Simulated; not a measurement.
# PbSc, r2SCAN: a self-consistent calculation at fixed positions

Program: an electronic-structure code (development build), plane waves with its own PAW datasets. The cell is a known structure type with other elements put in, then strained and with its atoms displaced. It was generated, and needn't be a real material.

## Input

Lengths are in Å, energies in eV and positions fractional. Keys for the starting density, mixing and convergence are left out.

```yaml
crystal:
  lattice:
    - [3.50991, -0.002767, -0.01789]
    - [-0.002767, 3.754744, -0.0194]
    - [-0.01789, -0.0194, 3.784283]
  atoms:
    - { symbol: Pb, position: [0.939274, 0.969514, 0.025127] }
    - { symbol: Sc, position: [0.49321, 0.451456, 0.505377] }
kpoints:
  mp_grid: { grid: [5, 5, 5], shift: [0.5, 0.0, 0.0] }
magnetization:
  spin_polarized: false
scf:
  occupations: { method: fermi_dirac }
  lower_state_search: "off"
hamiltonian:
  pseudopotentials: { kind: paw }
  xc: r2scan
basis:
  ecutwfc: 500
```

## Result

- Free energy: -14062.1483 eV per cell, -7031.0741 eV per atom (its zero depends on the PAW datasets)
- Energy extrapolated to zero smearing: -14062.1093 eV per cell
- Valence electrons: 25
- k-points at the start of the run: 63
- Spin: not polarised

Electrons near each atom are the smooth valence density's integral over a sphere (radii in Å: Pb 1.40, Sc 1.40). The spheres may overlap, only waves up to 11 Å⁻¹ are summed, and the values aren't ionic charges.

| Atom | Electrons |
|---|---|
| Pb 1 | 12.18 |
| Sc 2 | 9.40 |

Long-wave Fourier components of the smooth valence density, as its integral over the cell times exp(-iG·r), in electrons:

| h k l | d, Å | Re | Im |
|---|---|---|---|
| 0 0 1 | 3.784 | 1.70 | -1.21 |
| 0 1 0 | 3.755 | 1.97 | -0.48 |
| 1 0 0 | 3.510 | 1.07 | 2.98 |
| 0 1 -1 | 2.679 | 11.5 | 4.14 |
| 0 1 1 | 2.652 | 11.9 | 1.73 |
| 1 0 -1 | 2.586 | 10.8 | 3.64 |
| 1 -1 0 | 2.566 | 11.3 | -0.23 |
| 1 1 0 | 2.562 | 10.3 | 5.21 |
| 1 0 1 | 2.561 | 11.4 | 1.42 |
| 1 1 -1 | 2.136 | -0.63 | 1.48 |
| 1 -1 -1 | 2.124 | 0.05 | 2.59 |
| 1 -1 1 | 2.124 | 0.42 | 1.44 |
| 1 1 1 | 2.108 | 0.02 | 0.50 |
| 0 0 2 | 1.892 | 7.43 | -1.44 |

This state isn't known to be the ground state.
